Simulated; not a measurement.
# O2Bi2F2Ce2, PBE: a self-consistent calculation at fixed positions

Program: an electronic-structure code (development build), plane waves with its own PAW datasets. The cell is a known structure type with other elements put in, then strained and with its atoms displaced. It was generated, and needn't be a real material.

## Input

Lengths are in Å, energies in eV and positions fractional. Keys for the starting density, mixing and convergence are left out.

```yaml
crystal:
  lattice:
    - [2.690992, 2.740343, 0.036496]
    - [2.741641, -2.790993, 0.017449]
    - [-0.136773, -0.048293, -13.674519]
  atoms:
    - { symbol: O, position: [0.257861, 0.270154, 0.00069] }
    - { symbol: O, position: [0.776215, 0.750567, 0.005989] }
    - { symbol: Bi, position: [0.23822, 0.760047, 0.900213] }
    - { symbol: Bi, position: [0.729213, 0.266016, 0.095013] }
    - { symbol: F, position: [0.264695, 0.244812, 0.499797] }
    - { symbol: F, position: [0.77597, 0.754575, 0.503521] }
    - { symbol: Ce, position: [0.253299, 0.757852, 0.59974] }
    - { symbol: Ce, position: [0.740306, 0.249571, 0.398968] }
kpoints:
  mp_grid: { grid: [5, 5, 2], shift: [0.0, 0.5, 0.5] }
magnetization:
  spin_polarized: false
scf:
  occupations: { method: fermi_dirac }
  lower_state_search: "off"
hamiltonian:
  pseudopotentials: { kind: paw }
  xc: pbe
basis:
  ecutwfc: 420
```

## Result

- Free energy: -40695.2535 eV per cell, -5086.9067 eV per atom (its zero depends on the PAW datasets)
- Energy extrapolated to zero smearing: -40694.9265 eV per cell
- Valence electrons: 80
- k-points at the start of the run: 25
- Spin: not polarised

Electrons near each atom are the smooth valence density's integral over a sphere (radii in Å: O 0.95, Bi 1.40, F 0.96, Ce 1.40). The spheres may overlap, only waves up to 11 Å⁻¹ are summed, and the values aren't ionic charges.

| Atom | Electrons |
|---|---|
| O 1 | 5.61 |
| O 2 | 5.60 |
| Bi 3 | 12.62 |
| Bi 4 | 12.70 |
| F 5 | 6.78 |
| F 6 | 6.79 |
| Ce 7 | 9.40 |
| Ce 8 | 9.37 |

Long-wave Fourier components of the smooth valence density, as its integral over the cell times exp(-iG·r), in electrons:

| h k l | d, Å | Re | Im |
|---|---|---|---|
| 0 0 1 | 13.672 | 3.35 | 0.18 |
| 0 0 2 | 6.836 | 39.2 | -0.41 |
| 0 0 3 | 4.557 | -2.81 | -0.48 |
| 0 1 0 | 3.912 | -0.30 | 0.08 |
| 1 0 0 | 3.840 | -0.05 | -0.19 |
| 0 1 -1 | 3.770 | 16.6 | -1.21 |
| 0 1 1 | 3.752 | -19.6 | 0.93 |
| 1 0 -1 | 3.715 | -17.7 | -1.08 |
| 1 0 1 | 3.678 | 17.8 | 1.41 |
| 0 0 4 | 3.418 | -1.81 | -2.28 |
| 0 1 -2 | 3.409 | 5.30 | -1.46 |
| 0 1 2 | 3.381 | -5.85 | 0.74 |
| 1 0 -2 | 3.375 | -6.11 | -1.07 |
| 1 0 2 | 3.321 | 7.26 | 1.52 |

This state isn't known to be the ground state.
